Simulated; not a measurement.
# TaWN2, PBE +U: a self-consistent calculation at fixed positions

Program: an electronic-structure code (development build), plane waves with its own PAW datasets. The cell is a known structure type with other elements put in, then strained and with its atoms displaced. It was generated, and needn't be a real material.

## Input

Lengths are in Å, energies in eV and positions fractional. Keys for the starting density, mixing and convergence are left out.

```yaml
crystal:
  lattice:
    - [3.175189, 0.007733, -0.016407]
    - [-1.580897, 2.754929, 0.010465]
    - [-0.034875, -1.834352, 5.886989]
  atoms:
    - { symbol: Ta, position: [0.482329, 0.987667, 0.490031] }
    - { symbol: W, position: [0.996947, 0.000107, 0.003416] }
    - { symbol: "N", position: [0.138999, 0.247809, 0.355582] }
    - { symbol: "N", position: [0.878474, 0.747939, 0.653696] }
kpoints:
  mp_grid: { grid: [7, 7, 3], shift: [0.0, 0.0, 0.0] }
magnetization:
  spin_polarized: false
scf:
  occupations: { method: gaussian, width: 0.0119 }
  lower_state_search: "off"
hamiltonian:
  pseudopotentials: { kind: paw }
  xc: pbe
  hubbard:
    projectors: all-electron-ortho-atomic
    sites: [{ species: Ta, l: d, u_eff: 3.46 }]
basis:
  ecutwfc: 420
```

## Result

- Free energy: -21081.7107 eV per cell, -5270.4277 eV per atom (its zero depends on the PAW datasets)
- Energy extrapolated to zero smearing: -21081.7105 eV per cell
- Valence electrons: 37
- k-points at the start of the run: 74
- Spin: not polarised

Electrons near each atom are the smooth valence density's integral over a sphere (radii in Å: Ta 1.40, W 1.40, N 1.02). The spheres may overlap, only waves up to 11 Å⁻¹ are summed, and the values aren't ionic charges.

| Atom | Electrons |
|---|---|
| Ta 1 | 11.97 |
| W 2 | 12.25 |
| N 3 | 5.34 |
| N 4 | 5.20 |

Eigenvalues of the Hubbard occupation matrices (for one spin):

- Ta 1 5d: 0.23 0.24 0.36 0.39 0.40

Long-wave Fourier components of the smooth valence density, as its integral over the cell times exp(-iG·r), in electrons:

| h k l | d, Å | Re | Im |
|---|---|---|---|
| 0 0 1 | 5.888 | -4.24 | -0.75 |
| 0 0 2 | 2.944 | 11.5 | 0.57 |
| 0 1 -1 | 2.725 | 5.76 | 0.29 |
| 1 0 0 | 2.721 | 5.00 | -0.80 |
| 1 -1 0 | 2.718 | 5.25 | -0.38 |
| 1 0 -1 | 2.639 | 12.7 | 0.49 |
| 0 1 0 | 2.635 | 11.5 | 0.42 |
| 1 -1 1 | 2.615 | 12.1 | 0.44 |
| 1 -1 -1 | 2.342 | 4.36 | 0.28 |
| 0 1 -2 | 2.338 | 4.50 | -0.40 |
| 1 0 1 | 2.331 | 4.23 | 1.27 |
| 1 0 -2 | 2.183 | -4.05 | 0.32 |
| 0 1 1 | 2.176 | -3.47 | -0.59 |
| 1 -1 2 | 2.158 | -3.71 | -0.19 |

This state isn't known to be the ground state.
